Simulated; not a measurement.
# Zn2P2Ca, a composed functional: a self-consistent calculation at fixed positions

Program: an electronic-structure code (development build), plane waves with its own PAW datasets. The cell matches entry 7221217 of the Crystallography Open Database, at 1.038 times its volume per atom.

## Input

Lengths are in Å, energies in eV and positions fractional. Keys for the starting density, mixing and convergence are left out.

```yaml
crystal:
  lattice:
    - [2.044072, 3.540436, 0.0]
    - [-2.044072, 3.540436, 0.0]
    - [0.0, 0.0, 6.92089]
  atoms:
    - { symbol: Zn, position: [0.3333, 0.3334, 0.6318] }
    - { symbol: Zn, position: [0.6667, 0.6666, 0.3682] }
    - { symbol: P, position: [0.3333, 0.3334, 0.2606] }
    - { symbol: P, position: [0.6667, 0.6666, 0.7394] }
    - { symbol: Ca, position: [0.0, 0.0, 0.0] }
kpoints:
  mp_grid: { grid: [3, 3, 2], shift: [0, 0, 0] }
magnetization:
  spin_polarized: false
scf:
  occupations: { method: fermi_dirac }
hamiltonian:
  pseudopotentials: { kind: paw }
  xc: { preset: r2scan0, exx: 0.086 }
basis:
  ecutwfc: 500
```

## Result

The hybrid ran on the mesh above. Its free energy and density were then corrected to a 5×5×3 mesh, by adding the change that an r2SCAN run showed between the two meshes.

- Free energy: -9994.2801 eV per cell, -1998.8560 eV per atom (its zero depends on the PAW datasets)
- Valence electrons: 44
- k-points at the start of the run: 8
- Spin: not polarised

Electrons near each atom are the smooth valence density's integral over a sphere (radii in Å: Zn 1.40, P 1.39, Ca 1.40). The spheres may overlap, only waves up to 11 Å⁻¹ are summed, and the values aren't ionic charges.

| Atom | Electrons |
|---|---|
| Zn 1 | 11.28 |
| Zn 2 | 11.28 |
| P 3 | 4.65 |
| P 4 | 4.65 |
| Ca 5 | 8.42 |

Long-wave Fourier components of the smooth valence density, as its integral over the cell times exp(-iG·r), in electrons:

| h k l | d, Å | Re | Im |
|---|---|---|---|
| 0 0 1 | 6.921 | -6.87 | 0.00 |
| 0 1 0 | 3.540 | -5.34 | 0.00 |
| 1 1 0 | 3.540 | -5.33 | 0.00 |
| 1 0 0 | 3.540 | -5.33 | 0.00 |
| 0 0 2 | 3.460 | -0.13 | 0.00 |
| 0 1 1 | 3.152 | 19.3 | 0.00 |
| 0 1 -1 | 3.152 | 4.25 | 0.00 |
| 1 1 1 | 3.152 | 4.24 | 0.00 |
| 1 1 -1 | 3.152 | 19.3 | 0.00 |
| 1 0 1 | 3.152 | 19.3 | 0.00 |
| 1 0 -1 | 3.152 | 4.24 | 0.00 |
| 0 1 2 | 2.475 | -6.40 | 0.00 |
| 0 1 -2 | 2.475 | 19.1 | 0.00 |
| 1 0 2 | 2.475 | -6.41 | 0.00 |

This state isn't known to be the ground state.
